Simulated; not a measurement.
# F11Hf2VNa, a composed functional: a self-consistent calculation at fixed positions

Program: an electronic-structure code (development build), plane waves with its own PAW datasets. The cell is strained, with displaced atoms. It was generated, and needn't be a real material.

## Input

Lengths are in Å, energies in eV and positions fractional. Keys for the starting density, mixing and convergence are left out.

```yaml
crystal:
  lattice:
    - [4.522298, 3.369208, -0.054088]
    - [4.513369, -3.357181, -0.063498]
    - [3.467172, -0.005176, -6.97775]
  atoms:
    - { symbol: F, position: [0.271715, 0.25803, 0.887865] }
    - { symbol: F, position: [0.730299, 0.735341, 0.111083] }
    - { symbol: Hf, position: [0.513586, 0.492043, 0.785186] }
    - { symbol: Hf, position: [0.511326, 0.480739, 0.237726] }
    - { symbol: V, position: [0.994432, 0.986575, 0.505277] }
    - { symbol: F, position: [0.517358, 0.492419, 0.499592] }
    - { symbol: F, position: [0.224868, 0.810825, 0.683809] }
    - { symbol: F, position: [0.208055, 0.786805, 0.298542] }
    - { symbol: F, position: [0.768837, 0.196127, 0.306661] }
    - { symbol: F, position: [0.796903, 0.233156, 0.679051] }
    - { symbol: F, position: [0.334075, 0.657687, 0.005157] }
    - { symbol: F, position: [0.688042, 0.338824, 0.010658] }
    - { symbol: Na, position: [0.001325, 0.999611, 0.996332] }
    - { symbol: F, position: [0.266879, 0.240362, 0.34892] }
    - { symbol: F, position: [0.723934, 0.754807, 0.651745] }
kpoints:
  mp_grid: { grid: [4, 4, 3], shift: [0.0, 0.0, 0.5] }
magnetization:
  spin_polarized: false
scf:
  occupations: { method: fermi_dirac }
  lower_state_search: "off"
hamiltonian:
  pseudopotentials: { kind: paw }
  xc: { exchange: rpw86, correlation: pbe }
basis:
  ecutwfc: 420
```

## Result

- Free energy: -45001.4874 eV per cell, -3000.0992 eV per atom (its zero depends on the PAW datasets)
- Energy extrapolated to zero smearing: -45001.2873 eV per cell
- Valence electrons: 151
- k-points at the start of the run: 26
- Spin: not polarised

Electrons near each atom are the smooth valence density's integral over a sphere (radii in Å: F 0.96, Hf 1.40, V 1.40, Na 1.40). The spheres may overlap, only waves up to 11 Å⁻¹ are summed, and the values aren't ionic charges.

| Atom | Electrons |
|---|---|
| F 1 | 6.77 |
| F 2 | 6.78 |
| Hf 3 | 24.56 |
| Hf 4 | 24.79 |
| V 5 | 12.15 |
| F 6 | 6.77 |
| F 7 | 6.73 |
| F 8 | 6.74 |
| F 9 | 6.82 |
| F 10 | 6.77 |
| F 11 | 6.80 |
| F 12 | 6.82 |
| Na 13 | 8.46 |
| F 14 | 6.77 |
| F 15 | 6.81 |

Long-wave Fourier components of the smooth valence density, as its integral over the cell times exp(-iG·r), in electrons:

| h k l | d, Å | Re | Im |
|---|---|---|---|
| 0 0 1 | 6.932 | 2.75 | -1.11 |
| 1 0 0 | 5.168 | -35.3 | 4.67 |
| 0 1 0 | 5.150 | -32.0 | -3.36 |
| 1 0 1 | 4.880 | -12.5 | 0.67 |
| 0 1 1 | 4.879 | -16.4 | 0.21 |
| 1 1 1 | 4.475 | 3.11 | -2.13 |
| 1 1 0 | 4.020 | 75.2 | -1.40 |
| 1 0 -1 | 3.663 | -7.56 | -1.68 |
| 0 1 -1 | 3.651 | -8.49 | -0.93 |
| 1 1 2 | 3.545 | -22.7 | 2.29 |
| 0 0 2 | 3.466 | -20.6 | 2.05 |
| 0 1 2 | 3.372 | 55.9 | -1.39 |
| 1 0 2 | 3.368 | 58.3 | -6.16 |
| 1 -1 0 | 3.363 | 54.3 | -8.07 |

This state isn't known to be the ground state.
